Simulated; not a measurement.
# Nd2SbFeO6, PBE: a self-consistent calculation at fixed positions

Program: an electronic-structure code (development build), plane waves with its own PAW datasets. The cell is a slab in vacuum. It was generated, and needn't be a real material.

## Input

Lengths are in Å, energies in eV and positions fractional. Keys for the starting density, mixing and convergence are left out.

```yaml
crystal:
  lattice:
    - [5.436469, 0.0, 0.0]
    - [2.541792, 4.643765, 0.0]
    - [0.0, 0.0, 14.506885]
  atoms:
    - { symbol: Nd, position: [0.949168, 0.001285, 0.27968] }
    - { symbol: Nd, position: [0.585021, 0.676267, 0.1239] }
    - { symbol: Sb, position: [0.962466, 0.944191, 0.03004] }
    - { symbol: Fe, position: [0.286801, 0.347538, 0.199533] }
    - { symbol: O, position: [0.894688, 0.559285, 0.257137] }
    - { symbol: O, position: [0.66893, 0.134306, 0.099286] }
    - { symbol: O, position: [0.096909, 0.143098, 0.126816] }
    - { symbol: O, position: [0.462184, 0.005482, 0.276149] }
    - { symbol: O, position: [0.394295, 0.558134, 0.276502] }
    - { symbol: O, position: [0.108209, 0.662978, 0.127254] }
kpoints:
  mp_grid: { grid: [4, 4, 1], shift: [0.0, 0.5, 0.0] }
magnetization:
  spin_polarized: false
scf:
  occupations: { method: fermi_dirac }
  lower_state_search: "off"
hamiltonian:
  pseudopotentials: { kind: paw }
  xc: pbe
basis:
  ecutwfc: 420
```

## Result

- Free energy: -29029.2840 eV per cell, -2902.9284 eV per atom (its zero depends on the PAW datasets)
- Energy extrapolated to zero smearing: -29028.6161 eV per cell
- Valence electrons: 95
- k-points at the start of the run: 8
- Spin: not polarised

Electrons near each atom are the smooth valence density's integral over a sphere (radii in Å: Nd 1.40, Sb 1.40, Fe 1.40, O 0.95). The spheres may overlap, only waves up to 11 Å⁻¹ are summed, and the values aren't ionic charges.

| Atom | Electrons |
|---|---|
| Nd 1 | 11.36 |
| Nd 2 | 11.46 |
| Sb 3 | 14.01 |
| Fe 4 | 16.55 |
| O 5 | 5.52 |
| O 6 | 5.83 |
| O 7 | 5.65 |
| O 8 | 5.51 |
| O 9 | 5.56 |
| O 10 | 5.80 |

Long-wave Fourier components of the smooth valence density, as its integral over the cell times exp(-iG·r), in electrons:

| h k l | d, Å | Re | Im |
|---|---|---|---|
| 0 0 1 | 14.507 | 37.1 | -70.0 |
| 0 0 2 | 7.253 | -25.8 | -34.0 |
| 0 0 3 | 4.836 | -6.47 | 5.46 |
| 1 0 0 | 4.769 | 9.66 | -5.70 |
| 0 1 0 | 4.644 | 7.75 | 1.59 |
| 1 1 0 | 4.614 | 6.38 | 13.8 |
| 1 0 1 | 4.530 | -0.90 | -0.30 |
| 1 0 -1 | 4.530 | 16.6 | 2.91 |
| 0 1 1 | 4.423 | 4.72 | 4.34 |
| 0 1 -1 | 4.423 | 9.11 | 1.66 |
| 1 1 1 | 4.397 | 15.5 | 8.15 |
| 1 1 -1 | 4.397 | -1.88 | 4.14 |
| 1 0 2 | 3.985 | 3.98 | 12.3 |
| 1 0 -2 | 3.985 | 11.6 | 12.5 |

This state isn't known to be the ground state.
